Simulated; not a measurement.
# Cu2O4V2, PBEsol: a self-consistent calculation at fixed positions

Program: an electronic-structure code (development build), plane waves with its own PAW datasets. The cell is a known structure type with other elements put in, at an estimated volume. It was generated, and needn't be a real material.

## Input

Lengths are in Å, energies in eV and positions fractional. Keys for the starting density, mixing and convergence are left out.

```yaml
crystal:
  lattice:
    - [2.71824892, 0.0, 0.0]
    - [-1.35912496, 2.35407305, 0.0]
    - [0.0, 0.0, 11.46902214]
  atoms:
    - { symbol: Cu, position: [0.3333, 0.6667, 0.25], spin: 1, spin_axis: [1.0, 0.0, 0.0] }
    - { symbol: Cu, position: [0.6666, 0.3333, 0.75], spin: 1, spin_axis: [-0.5, 0.86602, 0.0] }
    - { symbol: O, position: [0.3333, 0.6667, 0.0781] }
    - { symbol: O, position: [0.6666, 0.3333, 0.5781] }
    - { symbol: O, position: [0.3333, 0.6667, 0.4219] }
    - { symbol: O, position: [0.6667, 0.3334, 0.9219] }
    - { symbol: V, position: [0.0, 0.0, 0.0], spin: 2, spin_axis: [-0.49999, -0.86603, 0.0] }
    - { symbol: V, position: [0.0, 0.0, 0.5], spin: 2, spin_axis: [1.0, 1.0e-05, 0.0] }
kpoints:
  mp_grid: { grid: [8, 8, 2], shift: [0.0, 0.0, 0.0] }
magnetization:
  noncollinear: true
  spin_orbit: false
scf:
  occupations: { method: fermi_dirac, width: 0.051 }
hamiltonian:
  pseudopotentials: { kind: paw }
  xc: pbesol
basis:
  ecutwfc: 420
```

## Result

- Free energy: -21190.7788 eV per cell, -2648.8473 eV per atom (its zero depends on the PAW datasets)
- Energy extrapolated to zero smearing: -21190.7641 eV per cell
- Valence electrons: 88
- k-points at the start of the run: 68
- Spin: spinor wavefunctions
- Total spin moment of the cell: about (0.0, 0.0, 0.0) μB

Electrons near each atom are the smooth valence density's integral over a sphere (radii in Å: Cu 1.40, O 0.95, V 1.40). The spheres may overlap, only waves up to 11 Å⁻¹ are summed, and the values aren't ionic charges. The spin moments are the program's own, under a smooth weight round each atom that overlaps its neighbours', so an atom can show some of a neighbour's spin and they needn't add up to the total.

| Atom | Electrons | Spin moment (x, y, z), μB |
|---|---|---|
| Cu 1 | 18.77 | 0.00, 0.00, 0.00 |
| Cu 2 | 18.77 | 0.00, 0.00, 0.00 |
| O 3 | 5.96 | -0.15, -0.09, 0.00 |
| O 4 | 5.96 | 0.15, 0.09, 0.00 |
| O 5 | 5.96 | 0.15, 0.09, 0.00 |
| O 6 | 5.96 | -0.15, -0.09, 0.00 |
| V 7 | 15.24 | -0.54, -0.31, 0.00 |
| V 8 | 15.24 | 0.54, 0.31, 0.00 |

Long-wave Fourier components of the smooth valence density, as its integral over the cell times exp(-iG·r), in electrons:

| h k l | d, Å | Re | Im |
|---|---|---|---|
| 0 0 2 | 5.734 | -0.29 | 0.00 |
| 0 0 4 | 2.867 | 38.1 | 0.00 |
| 0 1 0 | 2.354 | -6.40 | 0.00 |
| 1 -1 0 | 2.354 | -6.41 | -0.01 |
| 1 0 0 | 2.354 | -6.40 | -0.01 |
| 0 1 1 | 2.306 | 27.6 | 0.00 |
| 0 1 -1 | 2.306 | -27.6 | 0.00 |
| 1 -1 1 | 2.306 | 27.6 | 0.01 |
| 1 -1 -1 | 2.306 | -27.6 | -0.01 |
| 1 0 1 | 2.306 | -27.6 | -0.01 |
| 1 0 -1 | 2.306 | 27.6 | 0.01 |
| 0 1 2 | 2.178 | 21.0 | 0.00 |
| 0 1 -2 | 2.178 | 21.0 | 0.00 |
| 1 -1 2 | 2.178 | 21.0 | 0.00 |

This state isn't known to be the ground state.
